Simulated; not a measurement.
# NdNi2P2, a composed functional: a self-consistent calculation at fixed positions

Program: an electronic-structure code (development build), plane waves with its own PAW datasets. The cell is a crystal's, with a point defect. It was generated, and needn't be a real material.

## Input

Lengths are in Å, energies in eV and positions fractional. Keys for the starting density, mixing and convergence are left out.

```yaml
crystal:
  lattice:
    - [0.023498, 3.985907, -0.043368]
    - [3.973312, 0.023498, 0.001994]
    - [1.996012, 2.056746, -4.813798]
  atoms:
    - { symbol: Nd, position: [0.000811, 0.980895, 0.022432] }
    - { symbol: Ni, position: [0.411067, 0.392579, 0.247] }
    - { symbol: P, position: [0.654144, 0.615287, 0.746431] }
    - { symbol: P, position: [0.753439, 0.263767, 0.496919] }
    - { symbol: Ni, position: [0.232692, 0.748337, 0.518338] }
kpoints:
  mp_grid: { grid: [5, 5, 4], shift: [0.0, 0.5, 0.5] }
magnetization:
  spin_polarized: false
scf:
  occupations: { method: fermi_dirac }
  lower_state_search: "off"
hamiltonian:
  pseudopotentials: { kind: paw }
  xc: { exchange: { pbe: 0.78, b88: 0.22 }, correlation: pbesol }
basis:
  ecutwfc: 420
```

## Result

- Free energy: -20560.5317 eV per cell, -4112.1063 eV per atom (its zero depends on the PAW datasets)
- Energy extrapolated to zero smearing: -20560.2243 eV per cell
- Valence electrons: 60
- k-points at the start of the run: 50
- Spin: not polarised

Electrons near each atom are the smooth valence density's integral over a sphere (radii in Å: Nd 1.40, Ni 1.38, P 1.39). The spheres may overlap, only waves up to 11 Å⁻¹ are summed, and the values aren't ionic charges.

| Atom | Electrons |
|---|---|
| Nd 1 | 11.62 |
| Ni 2 | 18.00 |
| P 3 | 5.04 |
| P 4 | 4.85 |
| Ni 5 | 17.99 |

Long-wave Fourier components of the smooth valence density, as its integral over the cell times exp(-iG·r), in electrons:

| h k l | d, Å | Re | Im |
|---|---|---|---|
| 0 0 1 | 4.792 | -9.03 | -12.3 |
| 1 0 1 | 3.708 | -1.97 | 22.2 |
| 0 1 0 | 3.672 | -5.73 | 5.76 |
| 0 1 1 | 3.669 | -4.31 | -2.97 |
| 1 0 0 | 3.652 | -4.21 | -18.1 |
| 1 1 1 | 2.830 | 5.32 | -4.40 |
| 1 -1 0 | 2.797 | 5.77 | -4.09 |
| 1 0 2 | 2.519 | 14.3 | -6.55 |
| 0 1 -1 | 2.491 | 14.7 | -18.8 |
| 0 1 2 | 2.488 | 17.7 | 17.5 |
| 1 0 -1 | 2.467 | 9.14 | 1.61 |
| 1 1 2 | 2.453 | 14.3 | -12.8 |
| 1 -1 1 | 2.433 | 16.7 | -12.5 |
| 1 1 0 | 2.422 | 21.5 | 12.3 |

This state isn't known to be the ground state.
